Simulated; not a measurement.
# RbCuF4, r2SCAN with spin-orbit coupling: a self-consistent calculation at fixed positions

Program: an electronic-structure code (development build), plane waves with its own PAW datasets. The cell is a known structure type with other elements put in, at an estimated volume. It was generated, and needn't be a real material.

## Input

Lengths are in Å, energies in eV and positions fractional. Keys for the starting density, mixing and convergence are left out.

```yaml
crystal:
  lattice:
    - [3.638184, 0.0, 0.0]
    - [0.0, 3.638184, 0.0]
    - [0.0, 0.0, 6.270911]
  atoms:
    - { symbol: Rb, position: [0.5, 0.5, 0.5] }
    - { symbol: Cu, position: [0.0, 0.0, 0.0], spin: 1, spin_axis: [-0.5288, 0.82076, 0.21614] }
    - { symbol: F, position: [0.5, 0.0, 0.0] }
    - { symbol: F, position: [0.0, 0.5, 0.0] }
    - { symbol: F, position: [0.0, 0.0, 0.277] }
    - { symbol: F, position: [0.0, 0.0, 0.723] }
kpoints:
  mp_grid: { grid: [5, 5, 3], shift: [0.5, 0.5, 0.0] }
magnetization:
  noncollinear: true
  spin_orbit: true
scf:
  occupations: { method: fermi_dirac }
hamiltonian:
  pseudopotentials: { kind: paw_fr }
  xc: r2scan
basis:
  ecutwfc: 500
```

## Result

- Free energy: -13143.2067 eV per cell, -2190.5345 eV per atom (its zero depends on the PAW datasets)
- Energy extrapolated to zero smearing: -13143.1821 eV per cell
- Valence electrons: 56
- k-points at the start of the run: 38
- Spin: spinor wavefunctions
- Total spin moment of the cell: about (-0.4, 0.6, 0.1) μB

Electrons near each atom are the smooth valence density's integral over a sphere (radii in Å: Rb 1.40, Cu 1.40, F 0.96). The spheres may overlap, only waves up to 11 Å⁻¹ are summed, and the values aren't ionic charges. The spin moments are the program's own, under a smooth weight round each atom that overlaps its neighbours', so an atom can show some of a neighbour's spin and they needn't add up to the total.

| Atom | Electrons | Spin moment (x, y, z), μB |
|---|---|---|
| Rb 1 | 7.44 | 0.00, 0.00, 0.00 |
| Cu 2 | 20.95 | -0.28, 0.43, 0.11 |
| F 3 | 6.79 | -0.05, 0.08, 0.02 |
| F 4 | 6.79 | -0.05, 0.08, 0.02 |
| F 5 | 6.77 | -0.06, 0.09, 0.02 |
| F 6 | 6.77 | -0.06, 0.09, 0.02 |

Long-wave Fourier components of the smooth valence density, as its integral over the cell times exp(-iG·r), in electrons:

| h k l | d, Å | Re | Im |
|---|---|---|---|
| 0 0 1 | 6.271 | 21.3 | 0.00 |
| 0 1 0 | 3.638 | 22.2 | 0.00 |
| 1 0 0 | 3.638 | 22.2 | 0.00 |
| 0 1 1 | 3.147 | 17.0 | 0.00 |
| 0 1 -1 | 3.147 | 17.0 | 0.00 |
| 1 0 1 | 3.147 | 17.0 | 0.00 |
| 1 0 -1 | 3.147 | 17.0 | 0.00 |
| 0 0 2 | 3.135 | 19.5 | 0.00 |
| 1 1 0 | 2.573 | 16.6 | 0.00 |
| 1 -1 0 | 2.573 | 16.6 | 0.00 |
| 1 1 1 | 2.380 | -1.21 | 0.00 |
| 1 1 -1 | 2.380 | -1.21 | 0.00 |
| 1 -1 1 | 2.380 | -1.21 | 0.00 |
| 1 -1 -1 | 2.380 | -1.21 | 0.00 |

This state isn't known to be the ground state.
